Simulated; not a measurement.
# CuCoP2O7, a composed functional: a self-consistent calculation at fixed positions

Program: an electronic-structure code (development build), plane waves with its own PAW datasets. The cell is strained, with displaced atoms. It was generated, and needn't be a real material.

## Input

Lengths are in Å, energies in eV and positions fractional. Keys for the starting density, mixing and convergence are left out.

```yaml
crystal:
  lattice:
    - [1.661948, -4.089697, -0.017515]
    - [2.843897, 2.188057, 4.302735]
    - [-2.528124, -2.031906, 4.040677]
  atoms:
    - { symbol: Cu, position: [0.777917, 0.946763, 0.531815] }
    - { symbol: Co, position: [0.727741, 0.331313, 0.857042] }
    - { symbol: P, position: [0.324393, 0.384947, 0.415331] }
    - { symbol: P, position: [0.1347, 0.835272, 0.041242] }
    - { symbol: O, position: [0.035501, 0.201665, 0.576338] }
    - { symbol: O, position: [0.496605, 0.256053, 0.272163] }
    - { symbol: O, position: [0.506878, 0.539892, 0.604719] }
    - { symbol: O, position: [0.208367, 0.514971, 0.185835] }
    - { symbol: O, position: [0.442067, 0.005426, 0.852257] }
    - { symbol: O, position: [0.993603, 0.692469, 0.857807] }
    - { symbol: O, position: [0.918176, 0.959032, 0.145486] }
kpoints:
  mp_grid: { grid: [4, 4, 4], shift: [0.0, 0.5, 0.5] }
magnetization:
  spin_polarized: false
scf:
  occupations: { method: cold, width: 0.0231 }
  lower_state_search: "off"
hamiltonian:
  pseudopotentials: { kind: paw }
  xc: { exchange: { rpbe: 0.65, pbe: 0.35 }, correlation: pbesol }
total_charge: -1
basis:
  ecutwfc: 420
```

## Result

- Free energy: -17263.0584 eV per cell, -1569.3689 eV per atom (its zero depends on the PAW datasets)
- Energy extrapolated to zero smearing: -17263.0581 eV per cell
- Valence electrons: 89
- k-points at the start of the run: 32
- Spin: not polarised

Electrons near each atom are the smooth valence density's integral over a sphere (radii in Å: Cu 1.40, Co 1.39, P 1.39, O 0.95). The spheres may overlap, only waves up to 11 Å⁻¹ are summed, and the values aren't ionic charges.

| Atom | Electrons |
|---|---|
| Cu 1 | 19.12 |
| Co 2 | 16.47 |
| P 3 | 10.99 |
| P 4 | 9.67 |
| O 5 | 6.10 |
| O 6 | 6.15 |
| O 7 | 5.78 |
| O 8 | 5.99 |
| O 9 | 5.90 |
| O 10 | 5.95 |
| O 11 | 6.10 |

Long-wave Fourier components of the smooth valence density, as its integral over the cell times exp(-iG·r), in electrons:

| h k l | d, Å | Re | Im |
|---|---|---|---|
| 0 1 0 | 5.362 | 7.52 | -9.46 |
| 0 0 1 | 4.956 | -4.78 | 12.5 |
| 1 0 0 | 4.242 | 2.33 | 20.7 |
| 0 1 1 | 4.162 | -8.42 | -1.59 |
| 1 -1 0 | 3.744 | 2.95 | 3.67 |
| 1 0 1 | 3.640 | -13.7 | -8.18 |
| 0 1 -1 | 3.275 | -13.0 | -1.43 |
| 1 -1 1 | 3.029 | -15.8 | -34.3 |
| 1 1 0 | 3.024 | 11.7 | 20.8 |
| 1 1 1 | 2.994 | 19.0 | -3.49 |
| 1 -1 -1 | 2.948 | -27.3 | -13.9 |
| 1 0 -1 | 2.923 | 15.4 | -5.70 |
| 0 2 0 | 2.681 | 8.98 | 15.2 |
| 0 2 1 | 2.632 | -12.8 | -3.04 |

This state isn't known to be the ground state.
